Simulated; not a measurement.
# Ru2Zn5Bi, r2SCAN: a self-consistent calculation at fixed positions

Program: an electronic-structure code (development build), plane waves with its own PAW datasets. The cell is a crystal's, with a point defect. It was generated, and needn't be a real material.

## Input

Lengths are in Å, energies in eV and positions fractional. Keys for the starting density, mixing and convergence are left out.

```yaml
crystal:
  lattice:
    - [0.006126, 4.047407, 0.035659]
    - [4.033218, 0.006126, 0.00875]
    - [2.001621, 1.953201, -8.335738]
  atoms:
    - { symbol: Ru, position: [0.153158, 0.057172, 0.779479] }
    - { symbol: Ru, position: [0.806816, 0.805487, 0.237722] }
    - { symbol: Zn, position: [0.476895, 0.004459, 0.985142] }
    - { symbol: Zn, position: [0.056056, 0.486267, 0.98436] }
    - { symbol: Bi, position: [0.794362, 0.196303, 0.486817] }
    - { symbol: Zn, position: [0.202285, 0.730056, 0.499823] }
    - { symbol: Zn, position: [0.61121, 0.603561, 0.764027] }
    - { symbol: Zn, position: [0.39771, 0.426375, 0.248097] }
kpoints:
  mp_grid: { grid: [5, 5, 2], shift: [0.0, 0.5, 0.5] }
magnetization:
  spin_polarized: false
scf:
  occupations: { method: fermi_dirac }
  lower_state_search: "off"
hamiltonian:
  pseudopotentials: { kind: paw }
  xc: r2scan
basis:
  ecutwfc: 500
```

## Result

- Free energy: -40818.0794 eV per cell, -5102.2599 eV per atom (its zero depends on the PAW datasets)
- Energy extrapolated to zero smearing: -40818.0025 eV per cell
- Valence electrons: 107
- k-points at the start of the run: 25
- Spin: not polarised

Electrons near each atom are the smooth valence density's integral over a sphere (radii in Å: Ru 1.40, Zn 1.40, Bi 1.40). The spheres may overlap, only waves up to 11 Å⁻¹ are summed, and the values aren't ionic charges.

| Atom | Electrons |
|---|---|
| Ru 1 | 15.05 |
| Ru 2 | 15.06 |
| Zn 3 | 11.38 |
| Zn 4 | 11.32 |
| Bi 5 | 13.01 |
| Zn 6 | 11.33 |
| Zn 7 | 11.23 |
| Zn 8 | 11.51 |

Long-wave Fourier components of the smooth valence density, as its integral over the cell times exp(-iG·r), in electrons:

| h k l | d, Å | Re | Im |
|---|---|---|---|
| 0 0 1 | 8.357 | 2.76 | 0.77 |
| 0 0 2 | 4.178 | -3.69 | 9.57 |
| 1 0 0 | 3.949 | 0.98 | -2.39 |
| 0 1 0 | 3.925 | 1.12 | 7.51 |
| 1 0 1 | 3.917 | 4.82 | -2.92 |
| 0 1 1 | 3.917 | 4.03 | 6.97 |
| 1 0 -1 | 3.302 | -13.2 | -7.03 |
| 0 1 -1 | 3.274 | -3.91 | -7.90 |
| 0 1 2 | 3.260 | 7.33 | -5.51 |
| 1 0 2 | 3.247 | 12.2 | -5.52 |
| 1 1 1 | 2.861 | -1.02 | 0.74 |
| 1 -1 0 | 2.853 | 3.28 | 0.68 |
| 0 0 3 | 2.786 | -8.95 | 4.24 |
| 1 1 0 | 2.720 | -0.55 | 1.37 |

This state isn't known to be the ground state.
